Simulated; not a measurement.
# Ca2Se2O6, r2SCAN: a self-consistent calculation at fixed positions

Program: an electronic-structure code (development build), plane waves with its own PAW datasets. The cell is a known structure type with other elements put in, at an estimated volume. It was generated, and needn't be a real material.

## Input

Lengths are in Å, energies in eV and positions fractional. Keys for the starting density, mixing and convergence are left out.

```yaml
crystal:
  lattice:
    - [6.447818, 0.0, 0.0]
    - [0.0, 5.37292, 0.0]
    - [-1.308799, 0.0, 4.171523]
  atoms:
    - { symbol: Ca, position: [0.7016, 0.25, 0.3473] }
    - { symbol: Ca, position: [0.2984, 0.75, 0.6527] }
    - { symbol: Se, position: [0.1566, 0.25, 0.0639] }
    - { symbol: Se, position: [0.8434, 0.75, 0.9361] }
    - { symbol: O, position: [0.1081, 0.25, 0.6735] }
    - { symbol: O, position: [0.8919, 0.75, 0.3265] }
    - { symbol: O, position: [0.3287, 0.4855, 0.1743] }
    - { symbol: O, position: [0.6713, 0.9855, 0.8257] }
    - { symbol: O, position: [0.6713, 0.5145, 0.8257] }
    - { symbol: O, position: [0.3287, 0.0145, 0.1743] }
kpoints:
  mp_grid: { grid: [3, 4, 4], shift: [0.5, 0.0, 0.5] }
magnetization:
  spin_polarized: false
scf:
  occupations: { method: fermi_dirac }
  lower_state_search: "off"
hamiltonian:
  pseudopotentials: { kind: paw }
  xc: r2scan
basis:
  ecutwfc: 500
```

## Result

- Free energy: -18014.9515 eV per cell, -1801.4952 eV per atom (its zero depends on the PAW datasets)
- Energy extrapolated to zero smearing: -18014.9515 eV per cell
- Valence electrons: 88
- k-points at the start of the run: 18
- Spin: not polarised

Electrons near each atom are the smooth valence density's integral over a sphere (radii in Å: Ca 1.40, Se 1.40, O 0.95). The spheres may overlap, only waves up to 11 Å⁻¹ are summed, and the values aren't ionic charges.

| Atom | Electrons |
|---|---|
| Ca 1 | 8.26 |
| Ca 2 | 8.26 |
| Se 3 | 17.45 |
| Se 4 | 17.45 |
| O 5 | 5.85 |
| O 6 | 5.85 |
| O 7 | 5.85 |
| O 8 | 5.85 |
| O 9 | 5.85 |
| O 10 | 5.85 |

Long-wave Fourier components of the smooth valence density, as the integral over the cell of the density times exp(-iG·r), in electrons:

| h k l | d, Å | Re | Im |
|---|---|---|---|
| 1 0 0 | 6.152 | 8.80 | 0.00 |
| 0 0 1 | 4.171 | 19.8 | 0.00 |
| 1 0 -1 | 4.064 | 14.7 | 0.00 |
| 1 1 0 | 4.047 | -15.6 | 0.00 |
| 1 -1 0 | 4.047 | 15.6 | 0.00 |
| 0 1 1 | 3.295 | -11.7 | 0.00 |
| 0 1 -1 | 3.295 | 11.7 | 0.00 |
| 1 1 -1 | 3.241 | -26.6 | 0.00 |
| 1 -1 -1 | 3.241 | 26.6 | 0.00 |
| 2 0 0 | 3.076 | -25.5 | 0.00 |
| 1 0 1 | 3.054 | -1.77 | 0.00 |
| 2 0 -1 | 2.930 | -15.6 | 0.00 |
| 0 2 0 | 2.687 | -21.9 | 0.00 |
| 2 1 0 | 2.670 | -30.8 | 0.00 |

This state isn't known to be the ground state.
